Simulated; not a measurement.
# Sc4Sb4, PBE: a self-consistent calculation at fixed positions

Program: an electronic-structure code (development build), plane waves with its own PAW datasets. The cell is strained, with displaced atoms. It was generated, and needn't be a real material.

## Input

Lengths are in Å, energies in eV and positions fractional. Keys for the starting density, mixing and convergence are left out.

```yaml
crystal:
  lattice:
    - [-5.904333, 2.933603, 2.9254]
    - [2.963158, -2.922432, 5.861612]
    - [2.945969, 2.915886, 0.005321]
  atoms:
    - { symbol: Sc, position: [0.998269, 0.988996, 0.979466] }
    - { symbol: Sc, position: [0.987183, 0.487003, 0.479991] }
    - { symbol: Sc, position: [0.473541, 0.739675, 0.25776] }
    - { symbol: Sc, position: [0.475351, 0.261857, 0.696336] }
    - { symbol: Sb, position: [0.245667, 0.37548, 0.097344] }
    - { symbol: Sb, position: [0.229213, 0.865781, 0.620083] }
    - { symbol: Sb, position: [0.756398, 0.129186, 0.387624] }
    - { symbol: Sb, position: [0.759335, 0.623627, 0.927068] }
kpoints:
  mp_grid: { grid: [3, 3, 5], shift: [0.5, 0.0, 0.5] }
magnetization:
  spin_polarized: false
scf:
  occupations: { method: fermi_dirac }
  lower_state_search: "off"
hamiltonian:
  pseudopotentials: { kind: paw }
  xc: pbe
basis:
  ecutwfc: 420
```

## Result

- Free energy: -34488.1529 eV per cell, -4311.0191 eV per atom (its zero depends on the PAW datasets)
- Energy extrapolated to zero smearing: -34488.1239 eV per cell
- Valence electrons: 104
- k-points at the start of the run: 23
- Spin: not polarised

Electrons near each atom are the smooth valence density's integral over a sphere (radii in Å: Sc 1.40, Sb 1.40). The spheres may overlap, only waves up to 11 Å⁻¹ are summed, and the values aren't ionic charges.

| Atom | Electrons |
|---|---|
| Sc 1 | 9.54 |
| Sc 2 | 9.59 |
| Sc 3 | 9.45 |
| Sc 4 | 9.47 |
| Sb 5 | 13.38 |
| Sb 6 | 13.34 |
| Sb 7 | 13.27 |
| Sb 8 | 13.31 |

Long-wave Fourier components of the smooth valence density, as the integral over the cell of the density times exp(-iG·r), in electrons:

| h k l | d, Å | Re | Im |
|---|---|---|---|
| 0 1 0 | 7.074 | -2.27 | 0.12 |
| 1 0 0 | 6.782 | 3.65 | -2.08 |
| 1 -1 0 | 5.398 | 1.01 | -1.13 |
| 1 1 0 | 4.512 | 2.65 | 0.86 |
| 1 0 -1 | 3.971 | -0.95 | -0.89 |
| 0 0 1 | 3.956 | -0.48 | -1.44 |
| 1 -1 -1 | 3.553 | 4.31 | -2.30 |
| 0 2 0 | 3.537 | -1.44 | 2.28 |
| 0 1 -1 | 3.522 | -4.69 | 0.87 |
| 1 -2 0 | 3.393 | -12.0 | 1.03 |
| 2 0 0 | 3.391 | -12.0 | 4.55 |
| 0 1 1 | 3.388 | -11.4 | 6.34 |
| 1 1 -1 | 3.380 | -11.5 | -2.84 |
| 2 -1 0 | 3.294 | -1.17 | -2.78 |

This state isn't known to be the ground state.
